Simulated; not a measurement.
# I6HfIn2, BLYP +U: a self-consistent calculation at fixed positions

Program: an electronic-structure code (development build), plane waves with its own PAW datasets. The cell is a known structure type with other elements put in, at an estimated volume. It was generated, and needn't be a real material.

## Input

Lengths are in Å, energies in eV and positions fractional. Keys for the starting density, mixing and convergence are left out.

```yaml
crystal:
  lattice:
    - [0.0, 5.513359, 5.513359]
    - [5.513359, 0.0, 5.513359]
    - [5.513359, 5.513359, 0.0]
  atoms:
    - { symbol: I, position: [0.7563, 0.2437, 0.2437] }
    - { symbol: I, position: [0.2437, 0.7563, 0.2437] }
    - { symbol: I, position: [0.2437, 0.7563, 0.7563] }
    - { symbol: I, position: [0.7563, 0.2437, 0.7563] }
    - { symbol: I, position: [0.2437, 0.2437, 0.7563] }
    - { symbol: I, position: [0.7563, 0.7563, 0.2437] }
    - { symbol: Hf, position: [0.0, 0.0, 0.0] }
    - { symbol: In, position: [0.25, 0.25, 0.25] }
    - { symbol: In, position: [0.75, 0.75, 0.75] }
kpoints:
  mp_grid: { grid: [3, 3, 3], shift: [0.0, 0.0, 0.0] }
magnetization:
  spin_polarized: false
scf:
  occupations: { method: fermi_dirac, width: 0.0465 }
  lower_state_search: "off"
hamiltonian:
  pseudopotentials: { kind: paw }
  xc: blyp
  hubbard:
    projectors: all-electron-ortho-atomic
    sites: [{ species: Hf, l: d, u_eff: 2.25 }]
total_charge: 1
basis:
  ecutwfc: 420
```

## Result

- Free energy: -72166.9022 eV per cell, -8018.5447 eV per atom (its zero depends on the PAW datasets)
- Energy extrapolated to zero smearing: -72166.8796 eV per cell
- Valence electrons: 153
- k-points at the start of the run: 4
- Spin: not polarised

Electrons near each atom are the smooth valence density's integral over a sphere (radii in Å: I 1.40, Hf 1.40, In 1.40). The spheres may overlap, only waves up to 11 Å⁻¹ are summed, and the values aren't ionic charges.

| Atom | Electrons |
|---|---|
| I 1 | 15.13 |
| I 2 | 15.13 |
| I 3 | 15.13 |
| I 4 | 15.13 |
| I 5 | 15.13 |
| I 6 | 15.13 |
| Hf 7 | 24.09 |
| In 8 | 11.16 |
| In 9 | 11.16 |

Eigenvalues of the Hubbard occupation matrices (for one spin):

- Hf 7 5d: 0.20 0.20 0.20 0.42 0.42

Long-wave Fourier components of the smooth valence density, as its integral over the cell times exp(-iG·r), in electrons:

| h k l | d, Å | Re | Im |
|---|---|---|---|
| 0 0 1 | 6.366 | 26.8 | 0.00 |
| 0 1 0 | 6.366 | 26.8 | 0.00 |
| 1 0 0 | 6.366 | 26.8 | 0.00 |
| 1 1 1 | 6.366 | 26.8 | 0.00 |
| 0 1 1 | 5.513 | 29.9 | 0.00 |
| 1 0 1 | 5.513 | 29.9 | 0.00 |
| 1 1 0 | 5.513 | 29.9 | 0.00 |
| 0 1 -1 | 3.898 | 13.7 | 0.00 |
| 1 0 -1 | 3.898 | 13.7 | 0.00 |
| 1 1 2 | 3.898 | 13.7 | 0.00 |
| 1 2 1 | 3.898 | 13.7 | 0.00 |
| 1 -1 0 | 3.898 | 13.7 | 0.00 |
| 2 1 1 | 3.898 | 13.7 | 0.00 |
| 0 1 2 | 3.325 | 17.6 | 0.00 |

This state isn't known to be the ground state.
